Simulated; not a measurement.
# Eu4Ga6, a composed functional: a self-consistent calculation at fixed positions

Program: an electronic-structure code (development build), plane waves with its own PAW datasets. The cell is a crystal's, with a point defect. It was generated, and needn't be a real material.

## Input

Lengths are in Å, energies in eV and positions fractional. Keys for the starting density, mixing and convergence are left out.

```yaml
crystal:
  lattice:
    - [6.76936, 0.088055, -0.145482]
    - [0.088055, 6.999919, -0.13712]
    - [-0.092836, -0.0875, 4.861065]
  atoms:
    - { symbol: Eu, position: [0.009277, 0.996308, 0.008184] }
    - { symbol: Ga, position: [0.50106, 0.496375, 0.492497] }
    - { symbol: Ga, position: [0.182361, 0.392063, 0.008763] }
    - { symbol: Ga, position: [0.610172, 0.183372, 0.9863] }
    - { symbol: Ga, position: [0.820999, 0.608748, 0.028912] }
    - { symbol: Ga, position: [0.392644, 0.815337, 0.011245] }
    - { symbol: Ga, position: [0.318595, 0.133492, 0.500813] }
    - { symbol: Eu, position: [0.873863, 0.303108, 0.496715] }
    - { symbol: Eu, position: [0.686817, 0.861071, 0.509929] }
    - { symbol: Eu, position: [0.12787, 0.686099, 0.507348] }
kpoints:
  mp_grid: { grid: [3, 3, 4], shift: [0.0, 0.5, 0.5] }
magnetization:
  spin_polarized: false
scf:
  occupations: { method: fermi_dirac }
  lower_state_search: "off"
hamiltonian:
  pseudopotentials: { kind: paw }
  xc:
    exchange: { pbe: { weight: 1.0, kappa: 0.555, mu: 0.1153 } }
    correlation: { pbe: { weight: 1.0, beta: 0.0604 } }
basis:
  ecutwfc: 420
```

## Result

- Free energy: -56949.8528 eV per cell, -5694.9853 eV per atom (its zero depends on the PAW datasets)
- Energy extrapolated to zero smearing: -56948.3330 eV per cell
- Valence electrons: 146
- k-points at the start of the run: 18
- Spin: not polarised

Electrons near each atom are the smooth valence density's integral over a sphere (radii in Å: Eu 1.40, Ga 1.40). The spheres may overlap, only waves up to 11 Å⁻¹ are summed, and the values aren't ionic charges.

| Atom | Electrons |
|---|---|
| Eu 1 | 14.90 |
| Ga 2 | 11.90 |
| Ga 3 | 11.85 |
| Ga 4 | 11.83 |
| Ga 5 | 11.91 |
| Ga 6 | 11.88 |
| Ga 7 | 11.80 |
| Eu 8 | 14.88 |
| Eu 9 | 14.86 |
| Eu 10 | 14.89 |

Long-wave Fourier components of the smooth valence density, as its integral over the cell times exp(-iG·r), in electrons:

| h k l | d, Å | Re | Im |
|---|---|---|---|
| 0 1 0 | 6.995 | 0.85 | 2.40 |
| 1 0 0 | 6.764 | 4.47 | 2.06 |
| 1 1 0 | 4.923 | -1.89 | 0.87 |
| 0 0 1 | 4.855 | -4.51 | -2.45 |
| 1 -1 0 | 4.804 | -3.89 | 1.32 |
| 0 1 -1 | 4.059 | 7.65 | -2.87 |
| 1 0 -1 | 4.021 | 7.18 | -0.94 |
| 0 1 1 | 3.922 | 9.53 | 1.69 |
| 1 0 1 | 3.872 | 7.21 | -3.58 |
| 1 1 -1 | 3.556 | 2.40 | -1.36 |
| 0 2 0 | 3.497 | -7.58 | 0.62 |
| 1 -1 -1 | 3.420 | 0.10 | 0.04 |
| 1 -1 1 | 3.410 | -1.61 | -3.20 |
| 2 0 0 | 3.382 | -2.69 | -1.39 |

This state isn't known to be the ground state.
